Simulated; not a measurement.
# Se2Cr2, PBE: a self-consistent calculation at fixed positions

Program: an electronic-structure code (development build), plane waves with its own PAW datasets. The cell matches entry 1537593 of the Crystallography Open Database, at 1.030 times its volume per atom.

## Input

Lengths are in Å, energies in eV and positions fractional. Keys for the starting density, mixing and convergence are left out.

```yaml
crystal:
  lattice:
    - [1.873398, 3.244816, 0.0]
    - [-1.873398, 3.244816, 0.0]
    - [0.0, 0.0, 6.089805]
  atoms:
    - { symbol: Se, position: [0.3333, 0.3334, 0.25] }
    - { symbol: Se, position: [0.6666, 0.6667, 0.75] }
    - { symbol: Cr, position: [0.0, 0.0, 0.0] }
    - { symbol: Cr, position: [0.0, 0.0, 0.5] }
kpoints:
  mp_grid: { grid: [6, 6, 3], shift: [0.0, 0.0, 0.0] }
magnetization:
  spin_polarized: false
scf:
  occupations: { method: fermi_dirac, width: 0.0314 }
  lower_state_search: "off"
hamiltonian:
  pseudopotentials: { kind: paw }
  xc: pbe
basis:
  ecutwfc: 420
```

## Result

- Free energy: -17692.5626 eV per cell, -4423.1406 eV per atom (its zero depends on the PAW datasets)
- Energy extrapolated to zero smearing: -17692.5440 eV per cell
- Valence electrons: 60
- k-points at the start of the run: 26
- Spin: not polarised

Electrons near each atom are the smooth valence density's integral over a sphere (radii in Å: Se 1.40, Cr 1.40). The spheres may overlap, only waves up to 11 Å⁻¹ are summed, and the values aren't ionic charges.

| Atom | Electrons |
|---|---|
| Se 1 | 15.15 |
| Se 2 | 15.15 |
| Cr 3 | 13.14 |
| Cr 4 | 13.14 |

Long-wave Fourier components of the smooth valence density, as its integral over the cell times exp(-iG·r), in electrons:

| h k l | d, Å | Re | Im |
|---|---|---|---|
| 0 1 0 | 3.245 | 8.25 | 0.00 |
| 1 0 0 | 3.245 | 8.25 | 0.00 |
| 1 1 0 | 3.245 | 8.26 | 0.00 |
| 0 0 2 | 3.045 | -3.06 | 0.00 |
| 0 1 1 | 2.864 | -18.2 | 0.01 |
| 0 1 -1 | 2.864 | 18.2 | -0.01 |
| 1 0 1 | 2.864 | -18.2 | -0.01 |
| 1 0 -1 | 2.864 | 18.2 | 0.01 |
| 1 1 1 | 2.864 | 18.2 | 0.00 |
| 1 1 -1 | 2.864 | -18.2 | 0.00 |
| 0 1 2 | 2.220 | 23.3 | 0.00 |
| 0 1 -2 | 2.220 | 23.3 | 0.00 |
| 1 0 2 | 2.220 | 23.3 | 0.00 |
| 1 0 -2 | 2.220 | 23.3 | 0.00 |

This state isn't known to be the ground state.
